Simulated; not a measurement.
# Mn2P2Li2, a composed functional: a self-consistent calculation at fixed positions

Program: an electronic-structure code (development build), plane waves with its own PAW datasets. The cell is strained, with displaced atoms. It was generated, and needn't be a real material.

## Input

Lengths are in Å, energies in eV and positions fractional. Keys for the starting density, mixing and convergence are left out.

```yaml
crystal:
  lattice:
    - [4.102896, 0.035862, 0.023067]
    - [0.035862, 4.073507, 0.050594]
    - [0.033247, 0.072923, 5.831129]
  atoms:
    - { symbol: Mn, position: [0.011049, 0.005338, 0.992061] }
    - { symbol: Mn, position: [0.506655, 0.499264, 0.009619] }
    - { symbol: P, position: [0.004794, 0.525459, 0.777312] }
    - { symbol: P, position: [0.501715, 0.98491, 0.226438] }
    - { symbol: Li, position: [0.036982, 0.002273, 0.510026] }
    - { symbol: Li, position: [0.499602, 0.51077, 0.493632] }
kpoints:
  mp_grid: { grid: [5, 5, 3], shift: [0.0, 0.0, 0.0] }
magnetization:
  spin_polarized: false
scf:
  occupations: { method: fermi_dirac, width: 0.0134 }
  lower_state_search: "off"
hamiltonian:
  pseudopotentials: { kind: paw }
  xc: { exchange: r2scan, correlation: pbe }
basis:
  ecutwfc: 500
```

## Result

- Free energy: -9736.5325 eV per cell, -1622.7554 eV per atom (its zero depends on the PAW datasets)
- Energy extrapolated to zero smearing: -9736.5306 eV per cell
- Valence electrons: 46
- k-points at the start of the run: 38
- Spin: not polarised

Electrons near each atom are the smooth valence density's integral over a sphere (radii in Å: Mn 1.40, P 1.39, Li 1.40). The spheres may overlap, only waves up to 11 Å⁻¹ are summed, and the values aren't ionic charges.

| Atom | Electrons |
|---|---|
| Mn 1 | 14.48 |
| Mn 2 | 14.48 |
| P 3 | 4.74 |
| P 4 | 4.73 |
| Li 5 | 2.77 |
| Li 6 | 2.76 |

Long-wave Fourier components of the smooth valence density, as its integral over the cell times exp(-iG·r), in electrons:

| h k l | d, Å | Re | Im |
|---|---|---|---|
| 0 0 1 | 5.830 | 23.1 | -0.10 |
| 1 0 0 | 4.102 | -0.08 | -0.92 |
| 0 1 0 | 4.072 | 0.02 | 0.44 |
| 0 1 1 | 3.378 | -0.17 | -3.44 |
| 1 0 1 | 3.372 | 0.28 | 6.04 |
| 1 0 -1 | 3.338 | -0.08 | -5.65 |
| 0 1 -1 | 3.300 | 0.06 | 2.35 |
| 1 1 0 | 2.915 | 20.5 | -1.82 |
| 0 0 2 | 2.915 | 20.6 | -0.22 |
| 1 -1 0 | 2.865 | 20.5 | -1.15 |
| 1 1 1 | 2.635 | 14.9 | -0.81 |
| 1 -1 -1 | 2.581 | 14.7 | -0.48 |
| 1 1 -1 | 2.581 | 15.3 | -0.72 |
| 1 -1 1 | 2.562 | 15.2 | -0.58 |

This state isn't known to be the ground state.
